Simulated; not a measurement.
# YSb, r2SCAN: a self-consistent calculation at fixed positions

Program: an electronic-structure code (development build), plane waves with its own PAW datasets. The cell is a known structure type with other elements put in, at an estimated volume. It was generated, and needn't be a real material.

## Input

Lengths are in Å, energies in eV and positions fractional. Keys for the starting density, mixing and convergence are left out.

```yaml
crystal:
  lattice:
    - [0.0, 3.077193, 3.077193]
    - [3.077193, 0.0, 3.077193]
    - [3.077193, 3.077193, 0.0]
  atoms:
    - { symbol: "Y", position: [0.0, 0.0, 0.0] }
    - { symbol: Sb, position: [0.5, 0.5, 0.5] }
kpoints:
  mp_grid: { grid: [5, 5, 5], shift: [0.0, 0.0, 0.0] }
magnetization:
  spin_polarized: false
scf:
  occupations: { method: fermi_dirac }
  lower_state_search: "off"
hamiltonian:
  pseudopotentials: { kind: paw }
  xc: r2scan
basis:
  ecutwfc: 500
```

## Result

- Free energy: -10361.6570 eV per cell, -5180.8285 eV per atom (its zero depends on the PAW datasets)
- Energy extrapolated to zero smearing: -10361.6520 eV per cell
- Valence electrons: 26
- k-points at the start of the run: 10
- Spin: not polarised

Electrons near each atom are the smooth valence density's integral over a sphere (radii in Å: Y 1.40, Sb 1.40). The spheres may overlap, only waves up to 11 Å⁻¹ are summed, and the values aren't ionic charges.

| Atom | Electrons |
|---|---|
| Y 1 | 8.80 |
| Sb 2 | 13.37 |

Long-wave Fourier components of the smooth valence density, as its integral over the cell times exp(-iG·r), in electrons:

| h k l | d, Å | Re | Im |
|---|---|---|---|
| 0 0 1 | 3.553 | -4.02 | 0.00 |
| 0 1 0 | 3.553 | -4.02 | 0.00 |
| 1 0 0 | 3.553 | -4.02 | 0.00 |
| 1 1 1 | 3.553 | -4.02 | 0.00 |
| 0 1 1 | 3.077 | 14.5 | 0.00 |
| 1 0 1 | 3.077 | 14.5 | 0.00 |
| 1 1 0 | 3.077 | 14.5 | 0.00 |
| 0 1 -1 | 2.176 | 9.74 | 0.00 |
| 1 0 -1 | 2.176 | 9.74 | 0.00 |
| 1 1 2 | 2.176 | 9.74 | 0.00 |
| 1 2 1 | 2.176 | 9.74 | 0.00 |
| 1 -1 0 | 2.176 | 9.74 | 0.00 |
| 2 1 1 | 2.176 | 9.74 | 0.00 |
| 0 1 2 | 1.856 | -2.79 | 0.00 |

This state isn't known to be the ground state.
